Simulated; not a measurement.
# Co2CrLu, r2SCAN: a self-consistent calculation at fixed positions

Program: an electronic-structure code (development build), plane waves with its own PAW datasets. The cell is disordered. It was generated, and needn't be a real material.

## Input

Lengths are in Å, energies in eV and positions fractional. Keys for the starting density, mixing and convergence are left out.

```yaml
crystal:
  lattice:
    - [3.747619, 0.941038, -0.578634]
    - [-0.141019, 3.491346, 0.984586]
    - [-0.16687, -0.007719, 4.470824]
  atoms:
    - { symbol: Co, position: [0.647459, 0.005273, 0.692773] }
    - { symbol: Co, position: [0.24424, 0.573608, 0.512814] }
    - { symbol: Cr, position: [0.653112, 0.811642, 0.243801] }
    - { symbol: Lu, position: [0.039432, 0.323957, 0.032655] }
kpoints:
  mp_grid: { grid: [5, 5, 4], shift: [0.0, 0.0, 0.0] }
magnetization:
  spin_polarized: false
scf:
  occupations: { method: fermi_dirac }
  lower_state_search: "off"
hamiltonian:
  pseudopotentials: { kind: paw }
  xc: r2scan
basis:
  ecutwfc: 500
```

## Result

- Free energy: -28386.0981 eV per cell, -7096.5245 eV per atom (its zero depends on the PAW datasets)
- Energy extrapolated to zero smearing: -28386.0016 eV per cell
- Valence electrons: 73
- k-points at the start of the run: 51
- Spin: not polarised

Electrons near each atom are the smooth valence density's integral over a sphere (radii in Å: Co 1.39, Cr 1.40, Lu 1.40). The spheres may overlap, only waves up to 11 Å⁻¹ are summed, and the values aren't ionic charges.

| Atom | Electrons |
|---|---|
| Co 1 | 17.01 |
| Co 2 | 17.05 |
| Cr 3 | 13.78 |
| Lu 4 | 23.32 |

Long-wave Fourier components of the smooth valence density, as its integral over the cell times exp(-iG·r), in electrons:

| h k l | d, Å | Re | Im |
|---|---|---|---|
| 0 0 1 | 4.184 | 0.72 | -0.64 |
| 1 0 0 | 3.750 | 4.80 | 1.26 |
| 0 1 0 | 3.412 | -3.01 | -1.52 |
| 1 0 -1 | 3.195 | 20.6 | 10.7 |
| 0 1 1 | 3.165 | 5.07 | -11.6 |
| 1 1 0 | 2.848 | -21.7 | 6.66 |
| 1 0 1 | 2.511 | 14.6 | 0.02 |
| 1 1 1 | 2.443 | -25.6 | -20.3 |
| 1 -1 -1 | 2.395 | 4.03 | 12.2 |
| 0 1 -1 | 2.317 | -4.78 | -24.8 |
| 1 -1 0 | 2.290 | -10.7 | 37.8 |
| 1 1 -1 | 2.275 | 1.07 | -27.0 |
| 0 1 2 | 2.094 | -27.9 | -15.5 |
| 0 0 2 | 2.092 | 7.47 | -13.7 |

This state isn't known to be the ground state.
